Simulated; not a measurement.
# Cu4TiYb, r2SCAN +U: a self-consistent calculation at fixed positions

Program: an electronic-structure code (development build), plane waves with its own PAW datasets. The cell is a known structure type with other elements put in, at an estimated volume. It was generated, and needn't be a real material.

## Input

Lengths are in Å, energies in eV and positions fractional. Keys for the starting density, mixing and convergence are left out.

```yaml
crystal:
  lattice:
    - [0.0, 3.45389771, 3.45389771]
    - [3.45389771, 0.0, 3.45389771]
    - [3.45389771, 3.45389771, 0.0]
  atoms:
    - { symbol: Cu, position: [0.37413, 0.37413, 0.37413] }
    - { symbol: Cu, position: [0.87761, 0.37413, 0.37413] }
    - { symbol: Cu, position: [0.37413, 0.37413, 0.87761] }
    - { symbol: Cu, position: [0.37413, 0.87761, 0.37413] }
    - { symbol: Ti, position: [0.0, 0.0, 0.0] }
    - { symbol: Yb, position: [0.75, 0.75, 0.75] }
kpoints:
  mp_grid: { grid: [5, 5, 5], shift: [0.0, 0.0, 0.0] }
magnetization:
  spin_polarized: true
scf:
  occupations: { method: tetrahedron }
hamiltonian:
  pseudopotentials: { kind: paw }
  xc: r2scan
  hubbard:
    projectors: all-electron-ortho-atomic
    sites:
      - { species: Cu, l: d, u: 6.49, j: 0.41 }
      - { species: Ti, l: d, u: 6.57, j: 0.92 }
      - { species: Yb, l: f, u: 4.39, j: 0.75 }
basis:
  ecutwfc: 500
```

## Result

- Free energy: -42829.3234 eV per cell, -7138.2206 eV per atom (its zero depends on the PAW datasets)
- Valence electrons: 112
- k-points at the start of the run: 63 (the crystal's symmetry wasn't imposed)
- Spin: collinear
- Total spin moment of the cell: about 1.9 μB

Electrons near each atom are the smooth valence density's integral over a sphere (radii in Å: Cu 1.40, Ti 1.40, Yb 1.40). The spheres may overlap, only waves up to 11 Å⁻¹ are summed, and the values aren't ionic charges. The spin moments are the program's own, from other spheres that don't overlap.

| Atom | Electrons | Spin moment, μB |
|---|---|---|
| Cu 1 | 19.10 | 0.00 |
| Cu 2 | 19.10 | 0.00 |
| Cu 3 | 19.10 | 0.01 |
| Cu 4 | 19.10 | 0.00 |
| Ti 5 | 10.65 | 1.61 |
| Yb 6 | 22.31 | 0.04 |

Long-wave Fourier components of the smooth valence density, as its integral over the cell times exp(-iG·r), in electrons:

| h k l | d, Å | Re | Im |
|---|---|---|---|
| 0 0 1 | 3.988 | -13.9 | -4.35 |
| 0 1 0 | 3.988 | -13.9 | -4.40 |
| 1 0 0 | 3.988 | -13.9 | -4.40 |
| 1 1 1 | 3.988 | -13.9 | 4.40 |
| 0 1 1 | 3.454 | -10.5 | 0.03 |
| 1 0 1 | 3.454 | -10.5 | 0.03 |
| 1 1 0 | 3.454 | -10.5 | -0.03 |
| 0 1 -1 | 2.442 | 20.4 | -0.02 |
| 1 0 -1 | 2.442 | 20.4 | -0.02 |
| 1 1 2 | 2.442 | 20.4 | 0.02 |
| 1 2 1 | 2.442 | 20.4 | 0.00 |
| 1 -1 0 | 2.442 | 20.4 | 0.00 |
| 2 1 1 | 2.442 | 20.4 | 0.00 |
| 0 1 2 | 2.083 | 21.9 | -29.0 |

This state isn't known to be the ground state.
